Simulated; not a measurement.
# Mn2I4, r2SCAN: a self-consistent calculation at fixed positions

Program: an electronic-structure code (development build), plane waves with its own PAW datasets. The cell is disordered. It was generated, and needn't be a real material.

## Input

Lengths are in Å, energies in eV and positions fractional. Keys for the starting density, mixing and convergence are left out.

```yaml
crystal:
  lattice:
    - [6.171146, -0.165846, -1.619851]
    - [-0.568664, 5.891364, 0.827386]
    - [-1.067196, -0.284065, 5.979567]
  atoms:
    - { symbol: Mn, position: [0.513487, 0.84114, 0.271454] }
    - { symbol: Mn, position: [0.047666, 0.185615, 0.907173] }
    - { symbol: I, position: [0.123184, 0.827894, 0.509857] }
    - { symbol: I, position: [0.309899, 0.35967, 0.467356] }
    - { symbol: I, position: [0.684212, 0.719746, 0.859873] }
    - { symbol: I, position: [0.757317, 0.368113, 0.335388] }
kpoints:
  mp_grid: { grid: [3, 3, 3], shift: [0.0, 0.0, 0.0] }
magnetization:
  spin_polarized: false
scf:
  occupations: { method: tetrahedron }
  lower_state_search: "off"
hamiltonian:
  pseudopotentials: { kind: paw }
  xc: r2scan
basis:
  ecutwfc: 500
```

## Result

- Free energy: -37908.8403 eV per cell, -6318.1401 eV per atom (its zero depends on the PAW datasets)
- Valence electrons: 98
- k-points at the start of the run: 14
- Spin: not polarised

Electrons near each atom are the smooth valence density's integral over a sphere (radii in Å: Mn 1.40, I 1.40). The spheres may overlap, only waves up to 11 Å⁻¹ are summed, and the values aren't ionic charges.

| Atom | Electrons |
|---|---|
| Mn 1 | 13.64 |
| Mn 2 | 13.61 |
| I 3 | 15.05 |
| I 4 | 15.01 |
| I 5 | 15.04 |
| I 6 | 15.02 |

Long-wave Fourier components of the smooth valence density, as its integral over the cell times exp(-iG·r), in electrons:

| h k l | d, Å | Re | Im |
|---|---|---|---|
| 0 1 0 | 5.899 | -2.47 | 4.24 |
| 1 0 0 | 5.756 | -0.65 | 1.43 |
| 0 0 1 | 5.518 | -17.3 | -9.02 |
| 1 0 -1 | 5.179 | -0.07 | 3.88 |
| 1 -1 0 | 4.391 | 13.6 | 6.16 |
| 1 -1 -1 | 4.225 | 14.1 | -4.63 |
| 0 1 1 | 4.129 | 3.65 | 4.18 |
| 0 1 -1 | 3.937 | 11.6 | -3.10 |
| 1 1 0 | 3.894 | -1.64 | -22.0 |
| 1 1 -1 | 3.627 | -11.2 | -16.6 |
| 1 0 1 | 3.356 | 5.91 | 29.8 |
| 2 0 -1 | 3.130 | 3.61 | -6.25 |
| 1 0 -2 | 3.014 | 30.7 | -24.6 |
| 1 -1 1 | 2.970 | 8.60 | 36.8 |

This state isn't known to be the ground state.
